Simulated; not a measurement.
# Nb4Sb4Ca2, r2SCAN: a self-consistent calculation at fixed positions

Program: an electronic-structure code (development build), plane waves with its own PAW datasets. The cell is a slab in vacuum. It was generated, and needn't be a real material.

## Input

Lengths are in Å, energies in eV and positions fractional. Keys for the starting density, mixing and convergence are left out.

```yaml
crystal:
  lattice:
    - [17.018157, 0.0, 0.0]
    - [-0.034398, 3.938773, 0.0]
    - [0.0, 0.0, 19.5986102]
  atoms:
    - { symbol: Nb, position: [0.177145, 0.918147, 0.54522439] }
    - { symbol: Nb, position: [0.671217, 0.449961, 0.50313081] }
    - { symbol: Nb, position: [0.326562, 0.831352, 0.56392086] }
    - { symbol: Nb, position: [0.831286, 0.440703, 0.49439163] }
    - { symbol: Sb, position: [0.600988, 0.942331, 0.55219022] }
    - { symbol: Sb, position: [0.121391, 0.397656, 0.49785067] }
    - { symbol: Sb, position: [0.893492, 0.929138, 0.56629578] }
    - { symbol: Sb, position: [0.400387, 0.350803, 0.4955684] }
    - { symbol: Ca, position: [0.004296, 0.860698, 0.43370422] }
    - { symbol: Ca, position: [0.500703, 0.856357, 0.43790952] }
kpoints:
  mp_grid: { grid: [1, 5, 1], shift: [0.5, 0.5, 0.0] }
magnetization:
  spin_polarized: false
scf:
  occupations: { method: fermi_dirac }
  lower_state_search: "off"
hamiltonian:
  pseudopotentials: { kind: paw }
  xc: r2scan
efield:
  axis: 3
  dipole_correction: true
basis:
  ecutwfc: 500
```

## Result

- Free energy: -47881.8522 eV per cell, -4788.1852 eV per atom (its zero depends on the PAW datasets)
- Energy extrapolated to zero smearing: -47881.6945 eV per cell
- Valence electrons: 132
- k-points at the start of the run: 3
- Spin: not polarised

Electrons near each atom are the smooth valence density's integral over a sphere (radii in Å: Nb 1.40, Sb 1.40, Ca 1.40). The spheres may overlap, only waves up to 11 Å⁻¹ are summed, and the values aren't ionic charges.

| Atom | Electrons |
|---|---|
| Nb 1 | 11.67 |
| Nb 2 | 11.39 |
| Nb 3 | 11.25 |
| Nb 4 | 11.24 |
| Sb 5 | 13.46 |
| Sb 6 | 13.67 |
| Sb 7 | 13.23 |
| Sb 8 | 13.36 |
| Ca 9 | 8.37 |
| Ca 10 | 8.53 |

Long-wave Fourier components of the smooth valence density, as its integral over the cell times exp(-iG·r), in electrons:

| h k l | d, Å | Re | Im |
|---|---|---|---|
| 0 0 1 | 19.599 | -125 | 10.9 |
| 1 0 0 | 17.017 | -1.69 | -1.45 |
| 1 0 1 | 12.850 | 2.55 | 1.17 |
| 1 0 -1 | 12.850 | 1.25 | 1.64 |
| 0 0 2 | 9.799 | 105 | -19.5 |
| 2 0 0 | 8.509 | 3.41 | -0.47 |
| 1 0 2 | 8.492 | -3.51 | -0.80 |
| 1 0 -2 | 8.492 | -1.26 | -1.73 |
| 2 0 1 | 7.805 | -4.17 | -7.40 |
| 2 0 -1 | 7.805 | -0.62 | 9.90 |
| 0 0 3 | 6.533 | -77.8 | 24.3 |
| 2 0 2 | 6.425 | 2.26 | 12.1 |
| 2 0 -2 | 6.425 | -2.92 | -18.6 |
| 1 0 3 | 6.099 | 4.23 | 0.31 |

This state isn't known to be the ground state.
